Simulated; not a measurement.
# CaP2Ni2, r2SCAN: a self-consistent calculation at fixed positions

Program: an electronic-structure code (development build), plane waves with its own PAW datasets. The cell is a known structure type with other elements put in, then strained and with its atoms displaced. It was generated, and needn't be a real material.

## Input

Lengths are in Å, energies in eV and positions fractional. Keys for the starting density, mixing and convergence are left out.

```yaml
crystal:
  lattice:
    - [0.003999, 4.047743, -0.002204]
    - [4.057013, 0.003999, -0.001765]
    - [2.032663, 2.028564, -4.955523]
  atoms:
    - { symbol: Ca, position: [0.007771, 0.000438, 0.98847] }
    - { symbol: P, position: [0.365999, 0.361006, 0.231316] }
    - { symbol: P, position: [0.60938, 0.618436, 0.781945] }
    - { symbol: Ni, position: [0.773908, 0.241846, 0.490261] }
    - { symbol: Ni, position: [0.236332, 0.7686, 0.497756] }
kpoints:
  mp_grid: { grid: [5, 5, 4], shift: [0.5, 0.5, 0.0] }
magnetization:
  spin_polarized: false
scf:
  occupations: { method: fermi_dirac, width: 0.0309 }
  lower_state_search: "off"
hamiltonian:
  pseudopotentials: { kind: paw }
  xc: r2scan
basis:
  ecutwfc: 500
```

## Result

- Free energy: -15034.2955 eV per cell, -3006.8591 eV per atom (its zero depends on the PAW datasets)
- Energy extrapolated to zero smearing: -15034.2912 eV per cell
- Valence electrons: 56
- k-points at the start of the run: 51
- Spin: not polarised

Electrons near each atom are the smooth valence density's integral over a sphere (radii in Å: Ca 1.40, P 1.39, Ni 1.38). The spheres may overlap, only waves up to 11 Å⁻¹ are summed, and the values aren't ionic charges.

| Atom | Electrons |
|---|---|
| Ca 1 | 8.43 |
| P 2 | 4.83 |
| P 3 | 4.71 |
| Ni 4 | 17.63 |
| Ni 5 | 17.63 |

Long-wave Fourier components of the smooth valence density, as the integral over the cell of the density times exp(-iG·r), in electrons:

| h k l | d, Å | Re | Im |
|---|---|---|---|
| 0 0 1 | 4.954 | -23.4 | -0.70 |
| 0 1 1 | 3.756 | -0.92 | 0.34 |
| 0 1 0 | 3.753 | 5.56 | -0.33 |
| 1 0 1 | 3.748 | -0.37 | -0.02 |
| 1 0 0 | 3.746 | 6.42 | -0.73 |
| 1 1 1 | 2.868 | -18.3 | 1.18 |
| 1 -1 0 | 2.863 | -17.7 | -0.22 |
| 0 1 2 | 2.562 | 9.05 | 0.80 |
| 1 0 2 | 2.560 | 7.66 | 0.53 |
| 0 1 -1 | 2.560 | 4.67 | -0.10 |
| 1 0 -1 | 2.557 | 2.52 | -0.17 |
| 1 1 2 | 2.484 | 29.9 | 0.72 |
| 1 1 0 | 2.481 | 29.2 | -1.87 |
| 1 -1 1 | 2.479 | 29.1 | 1.05 |

This state isn't known to be the ground state. Spin polarisation was switched off, and a magnetic state may lie much lower.
